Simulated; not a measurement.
# FeF6Rb2K, r2SCAN: a self-consistent calculation at fixed positions

Program: an electronic-structure code (development build), plane waves with its own PAW datasets. The cell matches entry 1518173 of the Crystallography Open Database, at 0.986 times its volume per atom.

## Input

Lengths are in Å, energies in eV and positions fractional. Keys for the starting density, mixing and convergence are left out.

```yaml
crystal:
  lattice:
    - [0.0, 4.413909, 4.413909]
    - [4.413909, 0.0, 4.413909]
    - [4.413909, 4.413909, 0.0]
  atoms:
    - { symbol: Fe, position: [0.0, 0.0, 0.0] }
    - { symbol: F, position: [0.7843, 0.2157, 0.2157] }
    - { symbol: F, position: [0.2157, 0.7843, 0.2157] }
    - { symbol: F, position: [0.2157, 0.7843, 0.7843] }
    - { symbol: F, position: [0.7843, 0.2157, 0.7843] }
    - { symbol: F, position: [0.2157, 0.2157, 0.7843] }
    - { symbol: F, position: [0.7843, 0.7843, 0.2157] }
    - { symbol: Rb, position: [0.25, 0.25, 0.25] }
    - { symbol: Rb, position: [0.75, 0.75, 0.75] }
    - { symbol: K, position: [0.5, 0.5, 0.5] }
kpoints:
  mp_grid: { grid: [4, 4, 4], shift: [0.0, 0.0, 0.0] }
magnetization:
  spin_polarized: false
scf:
  occupations: { method: fermi_dirac }
  lower_state_search: "off"
hamiltonian:
  pseudopotentials: { kind: paw }
  xc: r2scan
total_charge: -2
basis:
  ecutwfc: 500
```

## Result

- Free energy: -17437.3436 eV per cell, -1743.7344 eV per atom (its zero depends on the PAW datasets)
- Energy extrapolated to zero smearing: -17437.2911 eV per cell
- Valence electrons: 87
- k-points at the start of the run: 8
- Spin: not polarised

Electrons near each atom are the smooth valence density's integral over a sphere (radii in Å: Fe 1.40, F 0.96, Rb 1.40, K 1.40). The spheres may overlap, only waves up to 11 Å⁻¹ are summed, and the values aren't ionic charges.

| Atom | Electrons |
|---|---|
| Fe 1 | 16.95 |
| F 2 | 6.78 |
| F 3 | 6.78 |
| F 4 | 6.78 |
| F 5 | 6.78 |
| F 6 | 6.78 |
| F 7 | 6.78 |
| Rb 8 | 7.51 |
| Rb 9 | 7.51 |
| K 10 | 8.00 |

Long-wave Fourier components of the smooth valence density, as its integral over the cell times exp(-iG·r), in electrons:

| h k l | d, Å | Re | Im |
|---|---|---|---|
| 0 1 0 | 5.097 | 15.3 | 0.00 |
| 1 0 0 | 5.097 | 15.3 | 0.00 |
| 1 1 1 | 5.097 | 15.3 | 0.00 |
| 0 0 1 | 5.097 | 15.3 | 0.00 |
| 0 1 1 | 4.414 | 22.0 | 0.00 |
| 1 0 1 | 4.414 | 22.0 | 0.00 |
| 1 1 0 | 4.414 | 22.0 | 0.00 |
| 1 -1 0 | 3.121 | 16.3 | 0.00 |
| 0 1 -1 | 3.121 | 16.3 | 0.00 |
| 1 0 -1 | 3.121 | 16.3 | 0.00 |
| 1 1 2 | 3.121 | 16.3 | 0.00 |
| 1 2 1 | 3.121 | 16.3 | 0.00 |
| 2 1 1 | 3.121 | 16.3 | 0.00 |
| 0 2 1 | 2.662 | 4.38 | 0.00 |

This state isn't known to be the ground state.
